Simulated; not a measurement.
# Hg2NdIO4, r2SCAN: a self-consistent calculation at fixed positions

Program: an electronic-structure code (development build), plane waves with its own PAW datasets. The cell is a known structure type with other elements put in, then strained and with its atoms displaced. It was generated, and needn't be a real material.

## Input

Lengths are in Å, energies in eV and positions fractional. Keys for the starting density, mixing and convergence are left out.

```yaml
crystal:
  lattice:
    - [3.800981, -0.004985, -0.00212]
    - [-0.004985, 3.796411, -0.005639]
    - [-0.005145, -0.013688, 9.21992]
  atoms:
    - { symbol: Hg, position: [0.525727, 0.517353, 0.742936] }
    - { symbol: Hg, position: [0.498426, 0.50467, 0.273046] }
    - { symbol: Nd, position: [0.989663, 0.046613, 0.001312] }
    - { symbol: I, position: [0.972967, 0.012471, 0.488503] }
    - { symbol: O, position: [0.492518, 0.01235, 0.855611] }
    - { symbol: O, position: [0.01089, 0.508708, 0.853706] }
    - { symbol: O, position: [0.493889, 0.028453, 0.160617] }
    - { symbol: O, position: [0.994152, 0.486472, 0.160364] }
kpoints:
  mp_grid: { grid: [5, 5, 2], shift: [0.5, 0.5, 0.5] }
magnetization:
  spin_polarized: false
scf:
  occupations: { method: cold, width: 0.0202 }
  lower_state_search: standard
hamiltonian:
  pseudopotentials: { kind: paw }
  xc: r2scan
basis:
  ecutwfc: 500
```

## Result

- Free energy: -44798.6031 eV per cell, -5599.8254 eV per atom (its zero depends on the PAW datasets)
- Energy extrapolated to zero smearing: -44798.6034 eV per cell
- Valence electrons: 95
- k-points at the start of the run: 25
- Spin: not polarised

Electrons near each atom are the smooth valence density's integral over a sphere (radii in Å: Hg 1.40, Nd 1.40, I 1.40, O 0.95). The spheres may overlap, only waves up to 11 Å⁻¹ are summed, and the values aren't ionic charges.

| Atom | Electrons |
|---|---|
| Hg 1 | 18.64 |
| Hg 2 | 18.66 |
| Nd 3 | 11.60 |
| I 4 | 15.07 |
| O 5 | 5.68 |
| O 6 | 5.69 |
| O 7 | 5.65 |
| O 8 | 5.66 |

Long-wave Fourier components of the smooth valence density, as its integral over the cell times exp(-iG·r), in electrons:

| h k l | d, Å | Re | Im |
|---|---|---|---|
| 0 0 1 | 9.220 | 6.54 | -1.72 |
| 0 0 2 | 4.610 | -15.8 | 5.63 |
| 1 0 0 | 3.801 | -8.82 | 4.20 |
| 0 1 0 | 3.796 | -9.17 | -2.77 |
| 1 0 -1 | 3.515 | 0.89 | -1.07 |
| 0 1 -1 | 3.514 | 0.90 | -1.29 |
| 1 0 1 | 3.513 | -2.70 | -2.68 |
| 0 1 1 | 3.507 | -3.49 | -3.17 |
| 0 0 3 | 3.073 | -13.8 | -0.96 |
| 0 1 -2 | 2.935 | 40.6 | -2.71 |
| 1 0 -2 | 2.934 | 39.2 | 1.54 |
| 1 0 2 | 2.931 | 40.1 | -0.83 |
| 0 1 2 | 2.926 | 38.9 | -4.77 |
| 1 -1 0 | 2.690 | 20.1 | 2.89 |

This state isn't known to be the ground state.
